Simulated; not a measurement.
# Y4Pt4Pb2, a composed functional: a self-consistent calculation at fixed positions

Program: an electronic-structure code (development build), plane waves with its own PAW datasets. The cell is a known structure type with other elements put in, at an estimated volume. It was generated, and needn't be a real material.

## Input

Lengths are in Å, energies in eV and positions fractional. Keys for the starting density, mixing and convergence are left out.

```yaml
crystal:
  lattice:
    - [7.830326, 0.0, 0.0]
    - [0.0, 7.830326, 0.0]
    - [0.0, 0.0, 3.827172]
  atoms:
    - { symbol: "Y", position: [0.1773, 0.6773, 0.5] }
    - { symbol: "Y", position: [0.3227, 0.1773, 0.5] }
    - { symbol: "Y", position: [0.8227, 0.3227, 0.5] }
    - { symbol: "Y", position: [0.6773, 0.8227, 0.5] }
    - { symbol: Pt, position: [0.376, 0.876, 0.0] }
    - { symbol: Pt, position: [0.124, 0.376, 0.0] }
    - { symbol: Pt, position: [0.624, 0.124, 0.0] }
    - { symbol: Pt, position: [0.876, 0.624, 0.0] }
    - { symbol: Pb, position: [0.0, 0.0, 0.0] }
    - { symbol: Pb, position: [0.5, 0.5, 0.0] }
kpoints:
  mp_grid: { grid: [3, 3, 5], shift: [0.5, 0.5, 0.0] }
magnetization:
  spin_polarized: false
scf:
  occupations: { method: fermi_dirac }
  lower_state_search: "off"
hamiltonian:
  pseudopotentials: { kind: paw }
  xc: { exchange: { rpw86: 0.12, rpbe: 0.88 }, correlation: lyp }
basis:
  ecutwfc: 420
```

## Result

- Free energy: -89392.7658 eV per cell, -8939.2766 eV per atom (its zero depends on the PAW datasets)
- Energy extrapolated to zero smearing: -89392.6546 eV per cell
- Valence electrons: 144
- k-points at the start of the run: 9
- Spin: not polarised

Electrons near each atom are the smooth valence density's integral over a sphere (radii in Å: Y 1.40, Pt 1.40, Pb 1.40). The spheres may overlap, only waves up to 11 Å⁻¹ are summed, and the values aren't ionic charges.

| Atom | Electrons |
|---|---|
| Y 1 | 8.87 |
| Y 2 | 8.87 |
| Y 3 | 8.87 |
| Y 4 | 8.87 |
| Pt 5 | 17.06 |
| Pt 6 | 17.06 |
| Pt 7 | 17.06 |
| Pt 8 | 17.06 |
| Pb 9 | 12.11 |
| Pb 10 | 12.11 |

Long-wave Fourier components of the smooth valence density, as its integral over the cell times exp(-iG·r), in electrons:

| h k l | d, Å | Re | Im |
|---|---|---|---|
| 1 1 0 | 5.537 | -15.1 | 0.00 |
| 1 -1 0 | 5.537 | -15.1 | 0.00 |
| 0 2 0 | 3.915 | 2.94 | 0.00 |
| 2 0 0 | 3.915 | 2.94 | 0.00 |
| 0 0 1 | 3.827 | 44.7 | 0.00 |
| 1 2 0 | 3.502 | 17.4 | 0.00 |
| 1 -2 0 | 3.502 | -17.4 | 0.00 |
| 2 1 0 | 3.502 | -17.4 | 0.00 |
| 2 -1 0 | 3.502 | 17.4 | 0.00 |
| 1 1 1 | 3.148 | -3.00 | 0.00 |
| 1 1 -1 | 3.148 | -3.00 | 0.00 |
| 1 -1 1 | 3.148 | -3.00 | 0.00 |
| 1 -1 -1 | 3.148 | -3.00 | 0.00 |
| 2 2 0 | 2.768 | 20.9 | 0.00 |

This state isn't known to be the ground state.
